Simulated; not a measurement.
# NCoCa3, RPBE with spin-orbit coupling: a self-consistent calculation at fixed positions

Program: an electronic-structure code (development build), plane waves with its own PAW datasets. The cell is a known structure type with other elements put in, at an estimated volume. It was generated, and needn't be a real material.

## Input

Lengths are in Å, energies in eV and positions fractional. Keys for the starting density, mixing and convergence are left out.

```yaml
crystal:
  lattice:
    - [4.77614028, 0.0, 0.0]
    - [0.0, 4.77614028, 0.0]
    - [0.0, 0.0, 4.77614028]
  atoms:
    - { symbol: "N", position: [0.0, 0.0, 0.0] }
    - { symbol: Co, position: [0.5, 0.5, 0.5], spin: 3, spin_axis: [0.83963, 0.4378, 0.32149] }
    - { symbol: Ca, position: [0.0, 0.5, 0.5] }
    - { symbol: Ca, position: [0.5, 0.0, 0.5] }
    - { symbol: Ca, position: [0.5, 0.5, 0.0] }
kpoints:
  mp_grid: { grid: [4, 4, 4], shift: [0.0, 0.0, 0.0] }
magnetization:
  noncollinear: true
  spin_orbit: true
scf:
  occupations: { method: fermi_dirac }
hamiltonian:
  pseudopotentials: { kind: paw_fr }
  xc: rpbe
basis:
  ecutwfc: 420
```

## Result

- Free energy: -10975.4737 eV per cell, -2195.0947 eV per atom (its zero depends on the PAW datasets)
- Energy extrapolated to zero smearing: -10975.4489 eV per cell
- Valence electrons: 52
- k-points at the start of the run: 36
- Spin: spinor wavefunctions, with every site's spin moment under 0.01 μB

Electrons near each atom are the smooth valence density's integral over a sphere (radii in Å: N 1.02, Co 1.39, Ca 1.40). The spheres may overlap, only waves up to 11 Å⁻¹ are summed, and the values aren't ionic charges.

| Atom | Electrons |
|---|---|
| N 1 | 4.31 |
| Co 2 | 17.25 |
| Ca 3 | 8.76 |
| Ca 4 | 8.76 |
| Ca 5 | 8.76 |

Long-wave Fourier components of the smooth valence density, as its integral over the cell times exp(-iG·r), in electrons:

| h k l | d, Å | Re | Im |
|---|---|---|---|
| 0 0 1 | 4.776 | -18.3 | 0.00 |
| 0 1 0 | 4.776 | -18.3 | 0.00 |
| 1 0 0 | 4.776 | -18.3 | 0.00 |
| 0 1 1 | 3.377 | 11.2 | 0.00 |
| 0 1 -1 | 3.377 | 11.2 | 0.00 |
| 1 0 1 | 3.377 | 11.2 | 0.00 |
| 1 0 -1 | 3.377 | 11.2 | 0.00 |
| 1 1 0 | 3.377 | 11.2 | 0.00 |
| 1 -1 0 | 3.377 | 11.2 | 0.00 |
| 1 1 1 | 2.757 | 6.68 | 0.00 |
| 1 1 -1 | 2.757 | 6.68 | 0.00 |
| 1 -1 1 | 2.757 | 6.68 | 0.00 |
| 1 -1 -1 | 2.757 | 6.68 | 0.00 |
| 0 0 2 | 2.388 | 27.2 | 0.00 |

This state isn't known to be the ground state.
